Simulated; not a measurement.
# Mg3Lu3Pt3, PBE: a self-consistent calculation at fixed positions

Program: an electronic-structure code (development build), plane waves with its own PAW datasets. The cell is a known structure type with other elements put in, then strained and with its atoms displaced. It was generated, and needn't be a real material.

## Input

Lengths are in Å, energies in eV and positions fractional. Keys for the starting density, mixing and convergence are left out.

```yaml
crystal:
  lattice:
    - [7.359892, 0.054968, 0.191359]
    - [-3.632342, 6.281666, -0.122353]
    - [0.106056, -0.01707, 3.868487]
  atoms:
    - { symbol: Mg, position: [0.767761, 0.986961, 0.498259] }
    - { symbol: Mg, position: [0.2519, 0.259211, 0.483882] }
    - { symbol: Mg, position: [0.02356, 0.786079, 0.546586] }
    - { symbol: Lu, position: [0.417902, 0.009865, 0.989737] }
    - { symbol: Lu, position: [0.618068, 0.609722, 0.001866] }
    - { symbol: Lu, position: [0.015316, 0.382576, 0.994766] }
    - { symbol: Pt, position: [0.98138, 0.98691, 0.006709] }
    - { symbol: Pt, position: [0.337053, 0.690431, 0.53103] }
    - { symbol: Pt, position: [0.661826, 0.329701, 0.503677] }
kpoints:
  mp_grid: { grid: [3, 3, 5], shift: [0.5, 0.0, 0.0] }
magnetization:
  spin_polarized: false
scf:
  occupations: { method: fermi_dirac, width: 0.1301 }
  lower_state_search: "off"
hamiltonian:
  pseudopotentials: { kind: paw }
  xc: pbe
basis:
  ecutwfc: 420
```

## Result

- Free energy: -87544.9717 eV per cell, -9727.2191 eV per atom (its zero depends on the PAW datasets)
- Energy extrapolated to zero smearing: -87544.8100 eV per cell
- Valence electrons: 159
- k-points at the start of the run: 23
- Spin: not polarised

Electrons near each atom are the smooth valence density's integral over a sphere (radii in Å: Mg 1.40, Lu 1.40, Pt 1.40). The spheres may overlap, only waves up to 11 Å⁻¹ are summed, and the values aren't ionic charges.

| Atom | Electrons |
|---|---|
| Mg 1 | 9.42 |
| Mg 2 | 9.19 |
| Mg 3 | 9.36 |
| Lu 4 | 22.94 |
| Lu 5 | 22.93 |
| Lu 6 | 22.89 |
| Pt 7 | 17.32 |
| Pt 8 | 17.05 |
| Pt 9 | 17.01 |

Long-wave Fourier components of the smooth valence density, as its integral over the cell times exp(-iG·r), in electrons:

| h k l | d, Å | Re | Im |
|---|---|---|---|
| 1 0 0 | 6.395 | -4.83 | 2.38 |
| 1 -1 0 | 6.310 | -1.62 | 2.85 |
| 0 1 0 | 6.308 | 1.38 | 0.49 |
| 0 0 1 | 3.864 | 22.0 | 5.42 |
| 2 -1 0 | 3.676 | 14.5 | 36.5 |
| 1 1 0 | 3.675 | 3.55 | -22.0 |
| 1 -2 0 | 3.627 | 1.08 | -26.1 |
| 1 -1 1 | 3.372 | 7.24 | -0.72 |
| 1 0 1 | 3.370 | 7.68 | 3.93 |
| 0 1 -1 | 3.309 | 7.97 | -1.22 |
| 0 1 1 | 3.282 | -0.29 | -1.50 |
| 1 0 -1 | 3.248 | 2.85 | 3.83 |
| 1 -1 -1 | 3.224 | 5.01 | 7.61 |
| 2 0 0 | 3.197 | 21.5 | -3.57 |

This state isn't known to be the ground state.
